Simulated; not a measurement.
# Se3SbY4I4, r2SCAN: a self-consistent calculation at fixed positions

Program: an electronic-structure code (development build), plane waves with its own PAW datasets. The cell is a crystal's, with a point defect. It was generated, and needn't be a real material.

## Input

Lengths are in Å, energies in eV and positions fractional. Keys for the starting density, mixing and convergence are left out.

```yaml
crystal:
  lattice:
    - [11.576873, -0.04649, -0.148107]
    - [-0.029615, 7.275875, 0.005331]
    - [-0.060964, 0.003445, 4.721975]
  atoms:
    - { symbol: Se, position: [0.41132, 0.220103, 0.233971] }
    - { symbol: Se, position: [0.575785, 0.767412, 0.71368] }
    - { symbol: Sb, position: [0.919887, 0.263555, 0.248] }
    - { symbol: Se, position: [0.087641, 0.751637, 0.704739] }
    - { symbol: "Y", position: [0.156804, 0.073999, 0.250301] }
    - { symbol: "Y", position: [0.840245, 0.976089, 0.773009] }
    - { symbol: "Y", position: [0.667421, 0.464582, 0.221852] }
    - { symbol: "Y", position: [0.337544, 0.534463, 0.742138] }
    - { symbol: I, position: [0.474862, 0.09299, 0.760338] }
    - { symbol: I, position: [0.532735, 0.91277, 0.247181] }
    - { symbol: I, position: [0.960515, 0.384979, 0.75216] }
    - { symbol: I, position: [0.037616, 0.584801, 0.28222] }
kpoints:
  mp_grid: { grid: [2, 3, 4], shift: [0.0, 0.5, 0.0] }
magnetization:
  spin_polarized: false
scf:
  occupations: { method: fermi_dirac, width: 0.0858 }
  lower_state_search: "off"
hamiltonian:
  pseudopotentials: { kind: paw }
  xc: r2scan
basis:
  ecutwfc: 500
```

## Result

- Free energy: -68474.7179 eV per cell, -5706.2265 eV per atom (its zero depends on the PAW datasets)
- Energy extrapolated to zero smearing: -68474.5734 eV per cell
- Valence electrons: 175
- k-points at the start of the run: 14
- Spin: not polarised

Electrons near each atom are the smooth valence density's integral over a sphere (radii in Å: Se 1.40, Sb 1.40, Y 1.40, I 1.40). The spheres may overlap, only waves up to 11 Å⁻¹ are summed, and the values aren't ionic charges.

| Atom | Electrons |
|---|---|
| Se 1 | 15.20 |
| Se 2 | 15.22 |
| Sb 3 | 13.52 |
| Se 4 | 15.17 |
| Y 5 | 8.65 |
| Y 6 | 8.66 |
| Y 7 | 8.60 |
| Y 8 | 8.59 |
| I 9 | 15.33 |
| I 10 | 15.34 |
| I 11 | 15.43 |
| I 12 | 15.35 |

Long-wave Fourier components of the smooth valence density, as its integral over the cell times exp(-iG·r), in electrons:

| h k l | d, Å | Re | Im |
|---|---|---|---|
| 1 0 0 | 11.574 | -0.79 | -1.07 |
| 0 1 0 | 7.276 | 3.97 | -4.12 |
| 1 -1 0 | 6.182 | -34.2 | 3.10 |
| 1 1 0 | 6.137 | -34.4 | -2.65 |
| 2 0 0 | 5.787 | 65.2 | -1.61 |
| 0 0 1 | 4.721 | -4.69 | 1.06 |
| 2 -1 0 | 4.547 | -44.8 | -0.68 |
| 2 1 0 | 4.511 | 54.2 | 0.28 |
| 1 0 -1 | 4.411 | -2.97 | 2.68 |
| 1 0 1 | 4.332 | -6.58 | 2.97 |
| 0 1 1 | 3.963 | -24.0 | -8.16 |
| 0 1 -1 | 3.958 | 29.7 | -10.9 |
| 3 0 0 | 3.858 | -3.30 | -1.13 |
| 1 -1 -1 | 3.779 | 19.7 | 0.17 |

This state isn't known to be the ground state.
